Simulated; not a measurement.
# BaSb2O6, HSE06: a self-consistent calculation at fixed positions

Program: an electronic-structure code (development build), plane waves with its own PAW datasets. The cell is strained, with displaced atoms. It was generated, and needn't be a real material.

## Input

Lengths are in Å, energies in eV and positions fractional. Keys for the starting density, mixing and convergence are left out.

```yaml
crystal:
  lattice:
    - [2.602802, 4.513741, 0.006426]
    - [-2.605022, 4.515023, 0.000497]
    - [0.006439, 0.004341, 5.659259]
  atoms:
    - { symbol: Ba, position: [0.99483, 0.988432, 0.995306] }
    - { symbol: Sb, position: [0.335875, 0.330792, 0.499723] }
    - { symbol: Sb, position: [0.665313, 0.671183, 0.499617] }
    - { symbol: O, position: [0.396955, 0.60485, 0.318248] }
    - { symbol: O, position: [0.996483, 0.380489, 0.309302] }
    - { symbol: O, position: [0.611829, 0.995429, 0.314491] }
    - { symbol: O, position: [0.98534, 0.622153, 0.677146] }
    - { symbol: O, position: [0.62414, 0.378361, 0.687502] }
    - { symbol: O, position: [0.387262, 0.00689, 0.681105] }
kpoints:
  mp_grid: { grid: [3, 3, 2], shift: [0, 0, 0] }
magnetization:
  spin_polarized: false
scf:
  occupations: { method: fermi_dirac }
hamiltonian:
  pseudopotentials: { kind: paw }
  xc: hse06
basis:
  ecutwfc: 420
```

## Result

The hybrid ran on the mesh above. Its free energy and density were then corrected to a 4×4×3 mesh, by adding the change that a PBE run showed between the two meshes.

- Free energy: -22336.2735 eV per cell, -2481.8082 eV per atom (its zero depends on the PAW datasets)
- Valence electrons: 76
- k-points at the start of the run: 10
- Spin: not polarised

Electrons near each atom are the smooth valence density's integral over a sphere (radii in Å: Ba 1.40, Sb 1.40, O 0.95). The spheres may overlap, only waves up to 11 Å⁻¹ are summed, and the values aren't ionic charges.

| Atom | Electrons |
|---|---|
| Ba 1 | 7.35 |
| Sb 2 | 14.43 |
| Sb 3 | 14.67 |
| O 4 | 5.91 |
| O 5 | 5.85 |
| O 6 | 5.92 |
| O 7 | 5.92 |
| O 8 | 5.86 |
| O 9 | 5.92 |

Long-wave Fourier components of the smooth valence density, as the integral over the cell of the density times exp(-iG·r), in electrons:

| h k l | d, Å | Re | Im |
|---|---|---|---|
| 0 0 1 | 5.659 | -31.2 | -0.04 |
| 1 1 0 | 4.514 | -11.2 | 0.21 |
| 0 1 0 | 4.512 | -10.0 | 0.03 |
| 1 0 0 | 4.510 | -11.0 | 1.40 |
| 1 0 1 | 3.532 | 16.1 | 0.21 |
| 1 1 1 | 3.532 | 16.2 | 0.47 |
| 0 1 -1 | 3.530 | 15.7 | -0.47 |
| 1 1 -1 | 3.526 | 16.9 | 0.29 |
| 0 1 1 | 3.526 | 15.7 | 0.60 |
| 1 0 -1 | 3.522 | 16.8 | -0.50 |
| 0 0 2 | 2.830 | 2.02 | -0.20 |
| 1 2 0 | 2.606 | 5.79 | 0.07 |
| 2 1 0 | 2.605 | 7.08 | -0.04 |
| 1 -1 0 | 2.604 | 7.36 | -0.67 |

This state isn't known to be the ground state.
